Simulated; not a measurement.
# Au2Te6Cs2, r2SCAN: a self-consistent calculation at fixed positions

Program: an electronic-structure code (development build), plane waves with its own PAW datasets. The cell is a known structure type with other elements put in, at an estimated volume. It was generated, and needn't be a real material.

## Input

Lengths are in Å, energies in eV and positions fractional. Keys for the starting density, mixing and convergence are left out.

```yaml
crystal:
  lattice:
    - [0.0, 7.815823, 0.0]
    - [7.815823, 0.0, 0.0]
    - [3.907912, 3.907912, -5.704306]
  atoms:
    - { symbol: Au, position: [0.0, 0.0, 0.0] }
    - { symbol: Au, position: [0.5, 0.5, 0.0] }
    - { symbol: Te, position: [0.2258, 0.2258, 0.0] }
    - { symbol: Te, position: [0.2258, 0.7742, 0.0] }
    - { symbol: Te, position: [0.7742, 0.7742, 0.0] }
    - { symbol: Te, position: [0.7742, 0.2258, 0.0] }
    - { symbol: Te, position: [0.7139, 0.7139, 0.5722] }
    - { symbol: Te, position: [0.2861, 0.2861, 0.4278] }
    - { symbol: Cs, position: [0.75, 0.25, 0.5] }
    - { symbol: Cs, position: [0.25, 0.75, 0.5] }
kpoints:
  mp_grid: { grid: [3, 3, 3], shift: [0.0, 0.0, 0.5] }
magnetization:
  spin_polarized: false
scf:
  occupations: { method: cold, width: 0.0114 }
  lower_state_search: "off"
hamiltonian:
  pseudopotentials: { kind: paw }
  xc: r2scan
basis:
  ecutwfc: 500
```

## Result

- Free energy: -79668.3038 eV per cell, -7966.8304 eV per atom (its zero depends on the PAW datasets)
- Energy extrapolated to zero smearing: -79668.3038 eV per cell
- Valence electrons: 152
- k-points at the start of the run: 6
- Spin: not polarised

Electrons near each atom are the smooth valence density's integral over a sphere (radii in Å: Au 1.40, Te 1.40, Cs 1.40). The spheres may overlap, only waves up to 11 Å⁻¹ are summed, and the values aren't ionic charges.

| Atom | Electrons |
|---|---|
| Au 1 | 18.29 |
| Au 2 | 18.09 |
| Te 3 | 14.09 |
| Te 4 | 14.09 |
| Te 5 | 14.09 |
| Te 6 | 14.09 |
| Te 7 | 14.14 |
| Te 8 | 14.14 |
| Cs 9 | 6.69 |
| Cs 10 | 6.69 |

Long-wave Fourier components of the smooth valence density, as its integral over the cell times exp(-iG·r), in electrons:

| h k l | d, Å | Re | Im |
|---|---|---|---|
| 0 1 0 | 6.448 | 2.15 | 0.00 |
| 0 1 1 | 6.448 | 2.15 | 0.00 |
| 1 0 0 | 6.448 | 2.15 | 0.00 |
| 1 0 1 | 6.448 | 2.15 | 0.00 |
| 0 0 1 | 5.704 | 49.6 | 0.00 |
| 1 1 1 | 5.527 | 48.0 | 0.00 |
| 1 -1 0 | 5.527 | 48.0 | 0.00 |
| 1 1 0 | 3.969 | 17.9 | 0.00 |
| 1 1 2 | 3.969 | 17.9 | 0.00 |
| 1 -1 1 | 3.969 | 17.9 | 0.00 |
| 1 -1 -1 | 3.969 | 17.9 | 0.00 |
| 0 2 1 | 3.908 | 16.5 | 0.00 |
| 2 0 1 | 3.908 | 16.5 | 0.00 |
| 0 1 2 | 3.420 | 19.3 | 0.00 |

This state isn't known to be the ground state.
